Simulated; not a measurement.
# Si2Zr2O8, r2SCAN: a self-consistent calculation at fixed positions

Program: an electronic-structure code (development build), plane waves with its own PAW datasets. The cell is strained, with displaced atoms. It was generated, and needn't be a real material.

## Input

Lengths are in Å, energies in eV and positions fractional. Keys for the starting density, mixing and convergence are left out.

```yaml
crystal:
  lattice:
    - [-3.357856, 3.332042, 3.008329]
    - [3.412374, -3.337609, 3.07473]
    - [3.394018, 3.373771, -3.014481]
  atoms:
    - { symbol: Si, position: [0.345649, 0.6112, 0.716372] }
    - { symbol: Si, position: [0.635934, 0.374696, 0.253915] }
    - { symbol: Zr, position: [0.860332, 0.119588, 0.728723] }
    - { symbol: Zr, position: [0.114748, 0.886524, 0.246092] }
    - { symbol: O, position: [0.253268, 0.19169, 0.046001] }
    - { symbol: O, position: [0.216375, 0.65365, 0.94458] }
    - { symbol: O, position: [0.652213, 0.209669, 0.441898] }
    - { symbol: O, position: [0.17358, 0.242367, 0.549656] }
    - { symbol: O, position: [0.76614, 0.807592, 0.960649] }
    - { symbol: O, position: [0.792511, 0.736816, 0.4397] }
    - { symbol: O, position: [0.402668, 0.816387, 0.555782] }
    - { symbol: O, position: [0.835345, 0.380727, 0.068121] }
kpoints:
  mp_grid: { grid: [4, 4, 4], shift: [0.0, 0.0, 0.0] }
magnetization:
  spin_polarized: false
scf:
  occupations: { method: tetrahedron }
  lower_state_search: "off"
hamiltonian:
  pseudopotentials: { kind: paw }
  xc: r2scan
basis:
  ecutwfc: 500
```

## Result

- Free energy: -14234.7531 eV per cell, -1186.2294 eV per atom (its zero depends on the PAW datasets)
- Valence electrons: 80
- k-points at the start of the run: 36
- Spin: not polarised

Electrons near each atom are the smooth valence density's integral over a sphere (radii in Å: Si 1.40, Zr 1.40, O 0.95). The spheres may overlap, only waves up to 11 Å⁻¹ are summed, and the values aren't ionic charges.

| Atom | Electrons |
|---|---|
| Si 1 | 5.77 |
| Si 2 | 6.21 |
| Zr 3 | 10.13 |
| Zr 4 | 10.18 |
| O 5 | 5.81 |
| O 6 | 5.83 |
| O 7 | 5.94 |
| O 8 | 5.88 |
| O 9 | 5.80 |
| O 10 | 5.86 |
| O 11 | 5.90 |
| O 12 | 5.82 |

Long-wave Fourier components of the smooth valence density, as the integral over the cell of the density times exp(-iG·r), in electrons:

| h k l | d, Å | Re | Im |
|---|---|---|---|
| 0 0 1 | 4.802 | -1.12 | -1.21 |
| 1 -1 0 | 4.751 | 0.70 | 1.24 |
| 0 1 0 | 4.576 | 9.48 | 0.14 |
| 0 1 -1 | 4.510 | -8.84 | 1.23 |
| 1 0 0 | 4.501 | 9.67 | 1.84 |
| 1 0 -1 | 4.495 | 8.70 | -1.44 |
| 1 -1 -1 | 3.403 | 20.2 | -1.19 |
| 1 -1 1 | 3.353 | -19.4 | -3.60 |
| 1 1 -1 | 3.041 | 0.46 | 1.39 |
| 0 1 1 | 2.741 | -3.43 | 2.13 |
| 1 -2 0 | 2.724 | 4.72 | -0.69 |
| 1 0 1 | 2.712 | 4.66 | -3.42 |
| 1 0 -2 | 2.708 | 1.10 | 1.15 |
| 0 1 -2 | 2.699 | 3.27 | 1.71 |

This state isn't known to be the ground state.
